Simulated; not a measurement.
# Sn2Se8Cu3Sr2, r2SCAN: a self-consistent calculation at fixed positions

Program: an electronic-structure code (development build), plane waves with its own PAW datasets. The cell is a crystal's, with a point defect. It was generated, and needn't be a real material.

## Input

Lengths are in Å, energies in eV and positions fractional. Keys for the starting density, mixing and convergence are left out.

```yaml
crystal:
  lattice:
    - [-11.015014, 0.427136, 0.134638]
    - [0.174461, -5.59262, 3.2361]
    - [-0.256061, 5.720132, 3.448158]
  atoms:
    - { symbol: Sn, position: [0.758443, 0.441776, 0.740525] }
    - { symbol: Sn, position: [0.244893, 0.702294, 0.416718] }
    - { symbol: Se, position: [0.751316, 0.099035, 0.329136] }
    - { symbol: Se, position: [0.257953, 0.318061, 0.111869] }
    - { symbol: Se, position: [0.746972, 0.852265, 0.681387] }
    - { symbol: Se, position: [0.238817, 0.671892, 0.788507] }
    - { symbol: Se, position: [0.93221, 0.493165, 0.983877] }
    - { symbol: Se, position: [0.068276, 0.988891, 0.489536] }
    - { symbol: Se, position: [0.573384, 0.475688, 0.008616] }
    - { symbol: Se, position: [0.439644, 0.012344, 0.505139] }
    - { symbol: Cu, position: [0.130735, 0.369804, 0.830288] }
    - { symbol: Cu, position: [0.62071, 0.76983, 0.362319] }
    - { symbol: Cu, position: [0.35686, 0.36695, 0.807299] }
    - { symbol: Sr, position: [0.003032, 0.027359, 0.003322] }
    - { symbol: Sr, position: [0.499024, 0.001261, 0.993082] }
kpoints:
  mp_grid: { grid: [2, 3, 3], shift: [0.5, 0.0, 0.5] }
magnetization:
  spin_polarized: false
scf:
  occupations: { method: fermi_dirac }
  lower_state_search: "off"
hamiltonian:
  pseudopotentials: { kind: paw }
  xc: r2scan
basis:
  ecutwfc: 500
```

## Result

- Free energy: -82917.5365 eV per cell, -5527.8358 eV per atom (its zero depends on the PAW datasets)
- Energy extrapolated to zero smearing: -82917.4226 eV per cell
- Valence electrons: 233
- k-points at the start of the run: 9
- Spin: not polarised

Electrons near each atom are the smooth valence density's integral over a sphere (radii in Å: Sn 1.40, Se 1.40, Cu 1.40, Sr 1.40). The spheres may overlap, only waves up to 11 Å⁻¹ are summed, and the values aren't ionic charges.

| Atom | Electrons |
|---|---|
| Sn 1 | 12.19 |
| Sn 2 | 12.32 |
| Se 3 | 14.98 |
| Se 4 | 15.27 |
| Se 5 | 14.94 |
| Se 6 | 15.17 |
| Se 7 | 15.09 |
| Se 8 | 14.98 |
| Se 9 | 15.16 |
| Se 10 | 15.08 |
| Cu 11 | 18.68 |
| Cu 12 | 18.55 |
| Cu 13 | 18.58 |
| Sr 14 | 7.93 |
| Sr 15 | 7.94 |

Long-wave Fourier components of the smooth valence density, as its integral over the cell times exp(-iG·r), in electrons:

| h k l | d, Å | Re | Im |
|---|---|---|---|
| 1 0 0 | 10.989 | -11.1 | -14.3 |
| 0 0 1 | 5.842 | 9.09 | 29.7 |
| 0 1 0 | 5.658 | -13.0 | -2.95 |
| 0 1 -1 | 5.641 | -72.3 | -4.77 |
| 2 0 0 | 5.494 | -31.3 | -19.9 |
| 1 0 1 | 5.289 | 29.4 | -1.66 |
| 1 -1 1 | 5.181 | 20.2 | -2.36 |
| 1 -1 0 | 5.070 | 14.5 | 30.2 |
| 1 0 -1 | 5.037 | -9.77 | -24.5 |
| 1 1 0 | 4.991 | -22.4 | 11.3 |
| 1 1 -1 | 4.870 | -2.26 | 16.7 |
| 2 0 1 | 4.125 | 2.86 | -4.66 |
| 2 -1 1 | 4.095 | -19.7 | 15.7 |
| 2 -1 0 | 3.980 | 1.94 | 3.69 |

This state isn't known to be the ground state.
